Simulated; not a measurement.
# Ba3In2Br2O5, r2SCAN: a self-consistent calculation at fixed positions

Program: an electronic-structure code (development build), plane waves with its own PAW datasets. The cell is a known structure type with other elements put in, at an estimated volume, with no exact symmetry. It was generated, and needn't be a real material.

## Input

Lengths are in Å, energies in eV and positions fractional. Keys for the starting density, mixing and convergence are left out.

```yaml
crystal:
  lattice:
    - [0.08542748, 4.27857384, 0.01524184]
    - [4.30205058, 0.08542748, 0.04997436]
    - [2.04189216, 2.13568895, -12.92945766]
  atoms:
    - { symbol: Ba, position: [0.520778, 0.487124, 0.001354] }
    - { symbol: Ba, position: [0.345955, 0.331756, 0.314355] }
    - { symbol: Ba, position: [0.670097, 0.674469, 0.690313] }
    - { symbol: In, position: [0.082962, 0.092468, 0.841884] }
    - { symbol: In, position: [0.91998, 0.93333, 0.154706] }
    - { symbol: Br, position: [0.19846, 0.189692, 0.590364] }
    - { symbol: Br, position: [0.793366, 0.787102, 0.410091] }
    - { symbol: O, position: [0.591658, 0.08867, 0.825814] }
    - { symbol: O, position: [0.10425, 0.583161, 0.822163] }
    - { symbol: O, position: [0.442972, 0.915478, 0.179361] }
    - { symbol: O, position: [0.911579, 0.417145, 0.180189] }
    - { symbol: O, position: [0.002524, 0.99023, 0.000659] }
kpoints:
  mp_grid: { grid: [4, 4, 2], shift: [0.0, 0.5, 0.5] }
magnetization:
  spin_polarized: false
scf:
  occupations: { method: fermi_dirac }
  lower_state_search: "off"
hamiltonian:
  pseudopotentials: { kind: paw }
  xc: r2scan
basis:
  ecutwfc: 500
```

## Result

- Free energy: -37561.1585 eV per cell, -3130.0965 eV per atom (its zero depends on the PAW datasets)
- Energy extrapolated to zero smearing: -37561.1585 eV per cell
- Valence electrons: 100
- k-points at the start of the run: 16
- Spin: not polarised

Electrons near each atom are the smooth valence density's integral over a sphere (radii in Å: Ba 1.40, In 1.40, Br 1.40, O 0.95). The spheres may overlap, only waves up to 11 Å⁻¹ are summed, and the values aren't ionic charges.

| Atom | Electrons |
|---|---|
| Ba 1 | 7.31 |
| Ba 2 | 7.38 |
| Ba 3 | 7.39 |
| In 4 | 11.64 |
| In 5 | 11.74 |
| Br 6 | 6.16 |
| Br 7 | 6.17 |
| O 8 | 5.68 |
| O 9 | 5.68 |
| O 10 | 5.69 |
| O 11 | 5.67 |
| O 12 | 5.74 |

Long-wave Fourier components of the smooth valence density, as its integral over the cell times exp(-iG·r), in electrons:

| h k l | d, Å | Re | Im |
|---|---|---|---|
| 0 0 1 | 12.959 | 21.2 | 0.02 |
| 0 0 2 | 6.480 | -15.4 | 0.28 |
| 0 0 3 | 4.320 | -17.3 | -0.53 |
| 0 1 0 | 4.257 | 13.7 | -1.26 |
| 0 1 1 | 4.225 | 12.1 | -1.05 |
| 1 0 0 | 4.223 | 12.5 | 1.46 |
| 1 0 1 | 4.215 | 13.4 | 1.70 |
| 0 1 -1 | 3.885 | 5.33 | -0.78 |
| 1 0 -1 | 3.842 | 3.57 | 0.04 |
| 1 0 2 | 3.822 | 7.00 | -0.51 |
| 0 1 2 | 3.814 | 6.06 | -1.01 |
| 0 1 -2 | 3.347 | -7.17 | 1.73 |
| 1 0 -2 | 3.309 | -7.44 | 0.72 |
| 1 0 3 | 3.288 | -5.60 | -0.37 |

This state isn't known to be the ground state.
